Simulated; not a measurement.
# Si2Mn2Tb, PBE: a self-consistent calculation at fixed positions

Program: an electronic-structure code (development build), plane waves with its own PAW datasets. The cell is strained, with displaced atoms. It was generated, and needn't be a real material.

## Input

Lengths are in Å, energies in eV and positions fractional. Keys for the starting density, mixing and convergence are left out.

```yaml
crystal:
  lattice:
    - [0.033495, 3.969171, -0.048688]
    - [4.011596, 0.033495, -0.011934]
    - [2.03844, 2.066177, -4.919401]
  atoms:
    - { symbol: Si, position: [0.403185, 0.397531, 0.238933] }
    - { symbol: Si, position: [0.666808, 0.698204, 0.694094] }
    - { symbol: Mn, position: [0.800982, 0.234149, 0.49765] }
    - { symbol: Mn, position: [0.319573, 0.74468, 0.462269] }
    - { symbol: Tb, position: [0.945636, 0.914395, 0.010727] }
kpoints:
  mp_grid: { grid: [5, 5, 4], shift: [0.0, 0.5, 0.5] }
magnetization:
  spin_polarized: false
scf:
  occupations: { method: fermi_dirac }
  lower_state_search: "off"
hamiltonian:
  pseudopotentials: { kind: paw }
  xc: pbe
basis:
  ecutwfc: 420
```

## Result

- Free energy: -19008.6769 eV per cell, -3801.7354 eV per atom (its zero depends on the PAW datasets)
- Energy extrapolated to zero smearing: -19008.2327 eV per cell
- Valence electrons: 57
- k-points at the start of the run: 50
- Spin: not polarised

Electrons near each atom are the smooth valence density's integral over a sphere (radii in Å: Si 1.40, Mn 1.40, Tb 1.40). The spheres may overlap, only waves up to 11 Å⁻¹ are summed, and the values aren't ionic charges.

| Atom | Electrons |
|---|---|
| Si 1 | 4.00 |
| Si 2 | 4.20 |
| Mn 3 | 15.13 |
| Mn 4 | 15.10 |
| Tb 5 | 17.02 |

Long-wave Fourier components of the smooth valence density, as its integral over the cell times exp(-iG·r), in electrons:

| h k l | d, Å | Re | Im |
|---|---|---|---|
| 0 0 1 | 4.888 | -11.0 | -4.44 |
| 0 1 1 | 3.719 | 11.2 | 6.76 |
| 1 0 1 | 3.709 | 9.47 | 4.01 |
| 0 1 0 | 3.703 | 10.4 | 7.61 |
| 1 0 0 | 3.644 | 8.97 | 5.53 |
| 1 1 1 | 2.845 | -10.4 | 11.2 |
| 1 -1 0 | 2.798 | -5.40 | 6.71 |
| 1 0 2 | 2.550 | 14.0 | 1.94 |
| 0 1 2 | 2.537 | 6.95 | 2.92 |
| 0 1 -1 | 2.522 | 6.46 | 5.25 |
| 1 0 -1 | 2.487 | 12.6 | 2.04 |
| 1 1 2 | 2.483 | 25.1 | 5.61 |
| 0 0 2 | 2.444 | 25.6 | 2.63 |
| 1 -1 1 | 2.443 | 26.0 | -8.30 |

This state isn't known to be the ground state.
